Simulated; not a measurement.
# Ir8Sr4, PBE: a self-consistent calculation at fixed positions

Program: an electronic-structure code (development build), plane waves with its own PAW datasets. The cell is strained, with displaced atoms. It was generated, and needn't be a real material.

## Input

Lengths are in Å, energies in eV and positions fractional. Keys for the starting density, mixing and convergence are left out.

```yaml
crystal:
  lattice:
    - [-3.915707, 0.01648, 3.633725]
    - [4.164562, -0.011899, 3.88258]
    - [-0.028378, 7.708632, 0.004581]
  atoms:
    - { symbol: Ir, position: [0.016166, 0.26571, 0.629062] }
    - { symbol: Ir, position: [0.517266, 0.741157, 0.120069] }
    - { symbol: Ir, position: [0.248418, 0.503232, 0.865759] }
    - { symbol: Ir, position: [0.755828, 0.007903, 0.371502] }
    - { symbol: Ir, position: [0.256636, 0.002914, 0.373103] }
    - { symbol: Ir, position: [0.746158, 0.501851, 0.862397] }
    - { symbol: Ir, position: [0.018548, 0.751252, 0.616762] }
    - { symbol: Ir, position: [0.521189, 0.246888, 0.129427] }
    - { symbol: Sr, position: [0.005069, 0.000714, 0.993973] }
    - { symbol: Sr, position: [0.501171, 0.499097, 0.504659] }
    - { symbol: Sr, position: [0.009775, 0.504388, 0.247061] }
    - { symbol: Sr, position: [0.513928, 0.005751, 0.749853] }
kpoints:
  mp_grid: { grid: [4, 3, 3], shift: [0.5, 0.0, 0.5] }
magnetization:
  spin_polarized: false
scf:
  occupations: { method: fermi_dirac }
  lower_state_search: "off"
hamiltonian:
  pseudopotentials: { kind: paw }
  xc: pbe
basis:
  ecutwfc: 420
```

## Result

- Free energy: -109662.1817 eV per cell, -9138.5151 eV per atom (its zero depends on the PAW datasets)
- Energy extrapolated to zero smearing: -109661.9797 eV per cell
- Valence electrons: 176
- k-points at the start of the run: 18
- Spin: not polarised

Electrons near each atom are the smooth valence density's integral over a sphere (radii in Å: Ir 1.40, Sr 1.40). The spheres may overlap, only waves up to 11 Å⁻¹ are summed, and the values aren't ionic charges.

| Atom | Electrons |
|---|---|
| Ir 1 | 16.00 |
| Ir 2 | 15.92 |
| Ir 3 | 16.02 |
| Ir 4 | 15.96 |
| Ir 5 | 15.97 |
| Ir 6 | 16.00 |
| Ir 7 | 15.97 |
| Ir 8 | 15.93 |
| Sr 9 | 8.21 |
| Sr 10 | 8.24 |
| Sr 11 | 8.21 |
| Sr 12 | 8.22 |

Long-wave Fourier components of the smooth valence density, as its integral over the cell times exp(-iG·r), in electrons:

| h k l | d, Å | Re | Im |
|---|---|---|---|
| 0 0 1 | 7.708 | -1.28 | 1.41 |
| 0 1 0 | 5.679 | -1.87 | -0.61 |
| 1 0 0 | 5.328 | -0.25 | 0.36 |
| 0 1 -1 | 4.581 | -21.6 | 26.8 |
| 0 1 1 | 4.564 | -22.4 | -25.4 |
| 1 0 1 | 4.395 | -20.5 | 27.0 |
| 1 0 -1 | 4.371 | -26.7 | -19.2 |
| 1 -1 0 | 4.034 | -1.56 | 0.33 |
| 0 0 2 | 3.854 | -3.47 | -0.38 |
| 1 1 0 | 3.752 | 0.49 | 1.09 |
| 1 -1 1 | 3.585 | 0.28 | 1.13 |
| 1 -1 -1 | 3.563 | 2.31 | 1.32 |
| 1 1 1 | 3.376 | 1.77 | -1.93 |
| 1 1 -1 | 3.372 | -0.17 | -0.26 |

This state isn't known to be the ground state.
